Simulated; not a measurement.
# NbCrCl6, PBE: a self-consistent calculation at fixed positions

Program: an electronic-structure code (development build), plane waves with its own PAW datasets. The cell is a known structure type with other elements put in, at an estimated volume. It was generated, and needn't be a real material.

## Input

Lengths are in Å, energies in eV and positions fractional. Keys for the starting density, mixing and convergence are left out.

```yaml
crystal:
  lattice:
    - [0.0, 7.078461, 0.0]
    - [7.078461, 0.0, 0.0]
    - [3.539231, 3.539231, -5.400007]
  atoms:
    - { symbol: Nb, position: [0.0, 0.0, 0.0] }
    - { symbol: Cr, position: [0.5, 0.5, 0.0] }
    - { symbol: Cl, position: [0.244, 0.244, 0.0] }
    - { symbol: Cl, position: [0.244, 0.756, 0.0] }
    - { symbol: Cl, position: [0.756, 0.756, 0.0] }
    - { symbol: Cl, position: [0.756, 0.244, 0.0] }
    - { symbol: Cl, position: [0.216, 0.216, 0.568] }
    - { symbol: Cl, position: [0.784, 0.784, 0.432] }
kpoints:
  mp_grid: { grid: [3, 3, 4], shift: [0.5, 0.5, 0.0] }
magnetization:
  spin_polarized: false
scf:
  occupations: { method: fermi_dirac }
  lower_state_search: "off"
hamiltonian:
  pseudopotentials: { kind: paw }
  xc: pbe
basis:
  ecutwfc: 420
```

## Result

- Free energy: -14412.2607 eV per cell, -1801.5326 eV per atom (its zero depends on the PAW datasets)
- Energy extrapolated to zero smearing: -14412.0428 eV per cell
- Valence electrons: 69
- k-points at the start of the run: 14
- Spin: not polarised

Electrons near each atom are the smooth valence density's integral over a sphere (radii in Å: Nb 1.40, Cr 1.40, Cl 1.28). The spheres may overlap, only waves up to 11 Å⁻¹ are summed, and the values aren't ionic charges.

| Atom | Electrons |
|---|---|
| Nb 1 | 11.27 |
| Cr 2 | 12.67 |
| Cl 3 | 6.22 |
| Cl 4 | 6.22 |
| Cl 5 | 6.22 |
| Cl 6 | 6.22 |
| Cl 7 | 6.23 |
| Cl 8 | 6.23 |

Long-wave Fourier components of the smooth valence density, as its integral over the cell times exp(-iG·r), in electrons:

| h k l | d, Å | Re | Im |
|---|---|---|---|
| 0 1 0 | 5.920 | 1.70 | 0.00 |
| 0 1 1 | 5.920 | 1.70 | 0.00 |
| 1 0 0 | 5.920 | 1.70 | 0.00 |
| 1 0 1 | 5.920 | 1.70 | 0.00 |
| 0 0 1 | 5.400 | 34.2 | 0.00 |
| 1 1 1 | 5.005 | 32.2 | 0.00 |
| 1 -1 0 | 5.005 | 32.2 | 0.00 |
| 1 1 0 | 3.671 | 10.3 | 0.00 |
| 1 1 2 | 3.671 | 10.3 | 0.00 |
| 1 -1 1 | 3.671 | 10.3 | 0.00 |
| 1 -1 -1 | 3.671 | 10.3 | 0.00 |
| 0 2 1 | 3.539 | 9.39 | 0.00 |
| 2 0 1 | 3.539 | 9.39 | 0.00 |
| 0 1 -1 | 3.209 | -6.71 | 0.00 |

This state isn't known to be the ground state.
